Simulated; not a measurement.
# Ge4Ca2Be4, r2SCAN: a self-consistent calculation at fixed positions

Program: an electronic-structure code (development build), plane waves with its own PAW datasets. The cell is strained, with displaced atoms. It was generated, and needn't be a real material.

## Input

Lengths are in Å, energies in eV and positions fractional. Keys for the starting density, mixing and convergence are left out.

```yaml
crystal:
  lattice:
    - [3.998424, -0.042054, 0.028634]
    - [-0.042054, 3.852213, -0.035767]
    - [0.070659, -0.088261, 10.024774]
  atoms:
    - { symbol: Ge, position: [0.25621, 0.253679, 0.364174] }
    - { symbol: Ge, position: [0.755255, 0.739706, 0.621276] }
    - { symbol: Ca, position: [0.25087, 0.249749, 0.747052] }
    - { symbol: Ca, position: [0.755242, 0.761224, 0.253616] }
    - { symbol: Be, position: [0.2521, 0.256367, 0.110734] }
    - { symbol: Be, position: [0.748868, 0.73921, 0.885789] }
    - { symbol: Ge, position: [0.749836, 0.252724, 0.999513] }
    - { symbol: Ge, position: [0.256388, 0.746799, 0.001068] }
    - { symbol: Be, position: [0.7297, 0.237293, 0.499834] }
    - { symbol: Be, position: [0.258785, 0.754651, 0.493816] }
kpoints:
  mp_grid: { grid: [5, 5, 2], shift: [0.0, 0.5, 0.0] }
magnetization:
  spin_polarized: false
scf:
  occupations: { method: fermi_dirac }
  lower_state_search: "off"
hamiltonian:
  pseudopotentials: { kind: paw }
  xc: r2scan
basis:
  ecutwfc: 500
```

## Result

- Free energy: -21230.6360 eV per cell, -2123.0636 eV per atom (its zero depends on the PAW datasets)
- Energy extrapolated to zero smearing: -21230.6170 eV per cell
- Valence electrons: 84
- k-points at the start of the run: 26
- Spin: not polarised

Electrons near each atom are the smooth valence density's integral over a sphere (radii in Å: Ge 1.40, Ca 1.40, Be 1.31). The spheres may overlap, only waves up to 11 Å⁻¹ are summed, and the values aren't ionic charges.

| Atom | Electrons |
|---|---|
| Ge 1 | 13.23 |
| Ge 2 | 13.26 |
| Ca 3 | 8.50 |
| Ca 4 | 8.52 |
| Be 5 | 2.22 |
| Be 6 | 2.15 |
| Ge 7 | 13.31 |
| Ge 8 | 13.31 |
| Be 9 | 1.96 |
| Be 10 | 1.94 |

Long-wave Fourier components of the smooth valence density, as its integral over the cell times exp(-iG·r), in electrons:

| h k l | d, Å | Re | Im |
|---|---|---|---|
| 0 0 1 | 10.023 | 7.03 | -0.95 |
| 0 0 2 | 5.011 | 10.4 | 0.00 |
| 1 0 0 | 3.997 | -0.55 | 0.01 |
| 0 1 0 | 3.851 | -0.89 | -0.03 |
| 1 0 1 | 3.731 | -4.26 | -0.43 |
| 1 0 -1 | 3.695 | 3.71 | -1.08 |
| 0 1 -1 | 3.617 | 3.76 | 0.02 |
| 0 1 1 | 3.574 | -3.58 | -1.50 |
| 0 0 3 | 3.341 | 34.5 | 1.91 |
| 1 0 2 | 3.146 | 17.3 | 1.10 |
| 1 0 -2 | 3.104 | -18.5 | 2.49 |
| 0 1 -2 | 3.080 | -18.8 | 1.37 |
| 0 1 2 | 3.028 | 17.1 | 2.18 |
| 1 -1 0 | 2.803 | 10.4 | -0.54 |

This state isn't known to be the ground state.
